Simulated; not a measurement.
# AuTmSn, PBE: a self-consistent calculation at fixed positions

Program: an electronic-structure code (development build), plane waves with its own PAW datasets. The cell matches entry 1510303 of the Crystallography Open Database, at 0.993 times its volume per atom.

## Input

Lengths are in Å, energies in eV and positions fractional. Keys for the starting density, mixing and convergence are left out.

```yaml
crystal:
  lattice:
    - [0.0, 3.288257, 3.288257]
    - [3.288257, 0.0, 3.288257]
    - [3.288257, 3.288257, 0.0]
  atoms:
    - { symbol: Au, position: [0.25, 0.25, 0.25] }
    - { symbol: Tm, position: [0.5, 0.5, 0.5] }
    - { symbol: Sn, position: [0.0, 0.0, 0.0] }
kpoints:
  mp_grid: { grid: [5, 5, 5], shift: [0.0, 0.0, 0.0] }
magnetization:
  spin_polarized: false
scf:
  occupations: { method: fermi_dirac }
  lower_state_search: "off"
hamiltonian:
  pseudopotentials: { kind: paw }
  xc: pbe
basis:
  ecutwfc: 420
```

## Result

- Free energy: -32086.9855 eV per cell, -10695.6618 eV per atom (its zero depends on the PAW datasets)
- Energy extrapolated to zero smearing: -32086.7755 eV per cell
- Valence electrons: 56
- k-points at the start of the run: 10
- Spin: not polarised

Electrons near each atom are the smooth valence density's integral over a sphere (radii in Å: Au 1.40, Tm 1.40, Sn 1.40). The spheres may overlap, only waves up to 11 Å⁻¹ are summed, and the values aren't ionic charges.

| Atom | Electrons |
|---|---|
| Au 1 | 18.02 |
| Tm 2 | 21.00 |
| Sn 3 | 12.31 |

Long-wave Fourier components of the smooth valence density, as its integral over the cell times exp(-iG·r), in electrons:

| h k l | d, Å | Re | Im |
|---|---|---|---|
| 0 0 1 | 3.797 | -7.99 | -13.9 |
| 0 1 0 | 3.797 | -7.99 | -13.9 |
| 1 0 0 | 3.797 | -7.99 | -13.9 |
| 1 1 1 | 3.797 | -7.99 | 13.9 |
| 0 1 1 | 3.288 | 12.7 | 0.00 |
| 1 0 1 | 3.288 | 12.7 | 0.00 |
| 1 1 0 | 3.288 | 12.7 | 0.00 |
| 0 1 -1 | 2.325 | 28.3 | 0.00 |
| 1 0 -1 | 2.325 | 28.3 | 0.00 |
| 1 1 2 | 2.325 | 28.3 | 0.00 |
| 1 2 1 | 2.325 | 28.3 | 0.00 |
| 1 -1 0 | 2.325 | 28.3 | 0.00 |
| 2 1 1 | 2.325 | 28.3 | 0.00 |
| 0 1 2 | 1.983 | -6.41 | 6.82 |

This state isn't known to be the ground state.
